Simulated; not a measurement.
# CsRe, a composed functional: a self-consistent calculation at fixed positions

Program: an electronic-structure code (development build), plane waves with its own PAW datasets. The cell is a known structure type with other elements put in, at an estimated volume. It was generated, and needn't be a real material.

## Input

Lengths are in Å, energies in eV and positions fractional. Keys for the starting density, mixing and convergence are left out.

```yaml
crystal:
  lattice:
    - [0.0, 3.269655, 3.269655]
    - [3.269655, 0.0, 3.269655]
    - [3.269655, 3.269655, 0.0]
  atoms:
    - { symbol: Cs, position: [0.0, 0.0, 0.0] }
    - { symbol: Re, position: [0.5, 0.5, 0.5] }
kpoints:
  mp_grid: { grid: [5, 5, 5], shift: [0.0, 0.0, 0.0] }
magnetization:
  spin_polarized: false
scf:
  occupations: { method: methfessel_paxton, width: 0.0295 }
  lower_state_search: "off"
hamiltonian:
  pseudopotentials: { kind: paw }
  xc: { exchange: r2scan, correlation: pbe }
basis:
  ecutwfc: 500
```

## Result

- Free energy: -16555.5723 eV per cell, -8277.7861 eV per atom (its zero depends on the PAW datasets)
- Energy extrapolated to zero smearing: -16555.5721 eV per cell
- Valence electrons: 24
- k-points at the start of the run: 10
- Spin: not polarised

Electrons near each atom are the smooth valence density's integral over a sphere (radii in Å: Cs 1.40, Re 1.40). The spheres may overlap, only waves up to 11 Å⁻¹ are summed, and the values aren't ionic charges.

| Atom | Electrons |
|---|---|
| Cs 1 | 6.73 |
| Re 2 | 13.24 |

Long-wave Fourier components of the smooth valence density, as its integral over the cell times exp(-iG·r), in electrons:

| h k l | d, Å | Re | Im |
|---|---|---|---|
| 0 0 1 | 3.776 | -5.83 | 0.00 |
| 0 1 0 | 3.776 | -5.83 | 0.00 |
| 1 0 0 | 3.776 | -5.83 | 0.00 |
| 1 1 1 | 3.776 | -5.83 | 0.00 |
| 0 1 1 | 3.270 | 12.3 | 0.00 |
| 1 0 1 | 3.270 | 12.3 | 0.00 |
| 1 1 0 | 3.270 | 12.3 | 0.00 |
| 0 1 -1 | 2.312 | 7.32 | 0.00 |
| 1 0 -1 | 2.312 | 7.32 | 0.00 |
| 1 1 2 | 2.312 | 7.32 | 0.00 |
| 1 -1 0 | 2.312 | 7.32 | 0.00 |
| 1 2 1 | 2.312 | 7.32 | 0.00 |
| 2 1 1 | 2.312 | 7.32 | 0.00 |
| 1 1 -1 | 1.972 | -3.90 | 0.00 |

This state isn't known to be the ground state.
